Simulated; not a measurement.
# Ni2Cl2O2, a composed functional: a self-consistent calculation at fixed positions

Program: an electronic-structure code (development build), plane waves with its own PAW datasets. The cell is a known structure type with other elements put in, at an estimated volume. It was generated, and needn't be a real material.

## Input

Lengths are in Å, energies in eV and positions fractional. Keys for the starting density, mixing and convergence are left out.

```yaml
crystal:
  lattice:
    - [3.693693, 0.0, 0.0]
    - [0.0, 3.224652, 0.0]
    - [0.0, 0.0, 7.729394]
  atoms:
    - { symbol: Ni, position: [0.0, 0.5, 0.1148], spin: 2.0 }
    - { symbol: Ni, position: [0.5, 0.0, 0.8852], spin: -2.0 }
    - { symbol: Cl, position: [0.0, 0.0, 0.3279], spin: 0.0 }
    - { symbol: Cl, position: [0.5, 0.5, 0.6721], spin: 0.0 }
    - { symbol: O, position: [0.0, 0.0, 0.9542], spin: 0.0 }
    - { symbol: O, position: [0.5, 0.5, 0.0458], spin: 0.0 }
kpoints:
  mp_grid: { grid: [5, 6, 3], shift: [0, 0, 0] }
magnetization:
  spin_polarized: true
scf:
  occupations: { method: fermi_dirac }
hamiltonian:
  pseudopotentials: { kind: paw }
  xc:
    exchange: pbe
    correlation: pbe
    exx: { coeff: 0.409, omega: 0.284 }
basis:
  ecutwfc: 420
```

## Result

- Free energy: -14969.1083 eV per cell, -2494.8514 eV per atom (its zero depends on the PAW datasets)
- Energy extrapolated to zero smearing: -14969.0992 eV per cell
- Valence electrons: 62
- k-points at the start of the run: 24
- Spin: collinear
- Total spin moment of the cell: about 2.0 μB

Electrons near each atom are the smooth valence density's integral over a sphere (radii in Å: Ni 1.38, Cl 1.28, O 0.95). The spheres may overlap, only waves up to 11 Å⁻¹ are summed, and the values aren't ionic charges. The spin moments are the program's own, from other spheres that don't overlap.

| Atom | Electrons | Spin moment, μB |
|---|---|---|
| Ni 1 | 17.81 | 2.20 |
| Ni 2 | 17.95 | -1.42 |
| Cl 3 | 6.26 | 0.23 |
| Cl 4 | 6.24 | 0.07 |
| O 5 | 5.71 | 0.50 |
| O 6 | 5.75 | 0.39 |

Long-wave Fourier components of the smooth valence density, as its integral over the cell times exp(-iG·r), in electrons:

| h k l | d, Å | Re | Im |
|---|---|---|---|
| 0 0 1 | 7.729 | 30.5 | 0.07 |
| 0 0 2 | 3.865 | 6.98 | 0.09 |
| 1 0 0 | 3.694 | -0.12 | 0.00 |
| 1 0 1 | 3.333 | -0.09 | -22.7 |
| 1 0 -1 | 3.333 | -0.09 | 22.7 |
| 0 1 0 | 3.225 | 0.12 | 0.00 |
| 0 1 1 | 2.976 | 0.10 | 13.8 |
| 0 1 -1 | 2.976 | 0.10 | -13.8 |
| 1 0 2 | 2.670 | -0.04 | -15.8 |
| 1 0 -2 | 2.670 | -0.04 | 15.8 |
| 0 0 3 | 2.576 | -3.22 | 0.08 |
| 0 1 2 | 2.476 | -0.04 | 32.2 |
| 0 1 -2 | 2.476 | -0.04 | -32.2 |
| 1 1 0 | 2.429 | -11.4 | 0.00 |

This state isn't known to be the ground state.
